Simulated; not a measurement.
# F6BaPb, a composed functional: a self-consistent calculation at fixed positions

Program: an electronic-structure code (development build), plane waves with its own PAW datasets. The cell is disordered. It was generated, and needn't be a real material.

## Input

Lengths are in Å, energies in eV and positions fractional. Keys for the starting density, mixing and convergence are left out.

```yaml
crystal:
  lattice:
    - [5.389727, 0.441765, 0.497992]
    - [0.358788, 5.952427, 0.759213]
    - [1.064717, -0.838684, 4.274136]
  atoms:
    - { symbol: F, position: [0.326243, 0.423543, 0.881464] }
    - { symbol: F, position: [0.324725, 0.576013, 0.262306] }
    - { symbol: F, position: [0.738976, 0.885662, 0.314537] }
    - { symbol: F, position: [0.645056, 0.200801, 0.848612] }
    - { symbol: F, position: [0.538308, 0.899798, 0.732523] }
    - { symbol: F, position: [0.796098, 0.501962, 0.34144] }
    - { symbol: Ba, position: [0.188129, 0.096845, 0.371457] }
    - { symbol: Pb, position: [0.920833, 0.645511, 0.805169] }
kpoints:
  mp_grid: { grid: [4, 3, 4], shift: [0.0, 0.0, 0.0] }
magnetization:
  spin_polarized: false
scf:
  occupations: { method: fermi_dirac }
  lower_state_search: "off"
hamiltonian:
  pseudopotentials: { kind: paw }
  xc: { exchange: { slater: 0.83, pbe: 0.17 }, correlation: lyp }
basis:
  ecutwfc: 420
```

## Result

- Free energy: -22041.9546 eV per cell, -2755.2443 eV per atom (its zero depends on the PAW datasets)
- Energy extrapolated to zero smearing: -22041.8119 eV per cell
- Valence electrons: 66
- k-points at the start of the run: 26
- Spin: not polarised

Electrons near each atom are the smooth valence density's integral over a sphere (radii in Å: F 0.96, Ba 1.40, Pb 1.40). The spheres may overlap, only waves up to 11 Å⁻¹ are summed, and the values aren't ionic charges.

| Atom | Electrons |
|---|---|
| F 1 | 6.49 |
| F 2 | 6.50 |
| F 3 | 6.55 |
| F 4 | 6.49 |
| F 5 | 6.54 |
| F 6 | 6.56 |
| Ba 7 | 7.22 |
| Pb 8 | 11.68 |

Long-wave Fourier components of the smooth valence density, as the integral over the cell of the density times exp(-iG·r), in electrons:

| h k l | d, Å | Re | Im |
|---|---|---|---|
| 0 1 0 | 5.910 | -7.29 | 6.95 |
| 1 0 0 | 5.087 | -3.06 | 7.15 |
| 0 0 1 | 4.243 | 0.58 | 3.29 |
| 1 1 0 | 4.241 | -13.4 | 9.69 |
| 1 0 1 | 3.935 | -6.78 | -4.67 |
| 0 1 -1 | 3.629 | -6.65 | -4.39 |
| 1 -1 0 | 3.559 | -0.44 | -0.14 |
| 1 1 1 | 3.338 | -6.51 | 3.72 |
| 0 1 1 | 3.289 | -3.89 | -1.91 |
| 1 -1 1 | 3.217 | 3.54 | -9.69 |
| 0 2 0 | 2.955 | 8.78 | -3.05 |
| 1 0 -1 | 2.842 | -0.13 | 0.55 |
| 1 2 0 | 2.776 | -4.56 | -14.6 |
| 1 1 -1 | 2.747 | 9.72 | 17.6 |

This state isn't known to be the ground state.
